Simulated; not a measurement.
# SeO2Nd2, PBE: a self-consistent calculation at fixed positions

Program: an electronic-structure code (development build), plane waves with its own PAW datasets. The cell is a known structure type with other elements put in, then strained and with its atoms displaced. It was generated, and needn't be a real material.

## Input

Lengths are in Å, energies in eV and positions fractional. Keys for the starting density, mixing and convergence are left out.

```yaml
crystal:
  lattice:
    - [-0.048732, 3.930212, 0.109738]
    - [3.929448, -0.048732, 0.062075]
    - [1.84202, 1.766896, -5.843924]
  atoms:
    - { symbol: Se, position: [0.995468, 0.004339, 0.999673] }
    - { symbol: O, position: [0.245157, 0.754714, 0.504449] }
    - { symbol: O, position: [0.733262, 0.255503, 0.500928] }
    - { symbol: Nd, position: [0.333346, 0.347439, 0.31873] }
    - { symbol: Nd, position: [0.653083, 0.663602, 0.67949] }
kpoints:
  mp_grid: { grid: [5, 5, 3], shift: [0.0, 0.5, 0.0] }
magnetization:
  spin_polarized: false
scf:
  occupations: { method: fermi_dirac }
  lower_state_search: "off"
hamiltonian:
  pseudopotentials: { kind: paw }
  xc: pbe
basis:
  ecutwfc: 420
```

## Result

- Free energy: -21272.1807 eV per cell, -4254.4361 eV per atom (its zero depends on the PAW datasets)
- Energy extrapolated to zero smearing: -21271.6352 eV per cell
- Valence electrons: 56
- k-points at the start of the run: 38
- Spin: not polarised

Electrons near each atom are the smooth valence density's integral over a sphere (radii in Å: Se 1.40, O 0.95, Nd 1.40). The spheres may overlap, only waves up to 11 Å⁻¹ are summed, and the values aren't ionic charges.

| Atom | Electrons |
|---|---|
| Se 1 | 15.00 |
| O 2 | 5.78 |
| O 3 | 5.78 |
| Nd 4 | 11.74 |
| Nd 5 | 11.77 |

Long-wave Fourier components of the smooth valence density, as its integral over the cell times exp(-iG·r), in electrons:

| h k l | d, Å | Re | Im |
|---|---|---|---|
| 0 0 1 | 5.920 | -6.29 | 0.17 |
| 1 0 0 | 3.791 | 3.13 | -0.05 |
| 0 1 0 | 3.765 | 3.33 | -0.02 |
| 0 1 1 | 3.691 | 3.62 | -0.06 |
| 1 0 1 | 3.662 | 4.06 | -0.02 |
| 0 0 2 | 2.960 | 11.5 | -0.35 |
| 1 0 -1 | 2.867 | 23.2 | 0.76 |
| 0 1 -1 | 2.832 | 22.8 | -0.80 |
| 1 -1 0 | 2.813 | 13.8 | 0.65 |
| 1 1 1 | 2.740 | 13.3 | 0.03 |
| 0 1 2 | 2.738 | 22.0 | -0.52 |
| 1 0 2 | 2.706 | 21.0 | 0.92 |
| 1 -1 -1 | 2.558 | 13.1 | 1.13 |
| 1 1 0 | 2.549 | 13.3 | 0.27 |

This state isn't known to be the ground state.
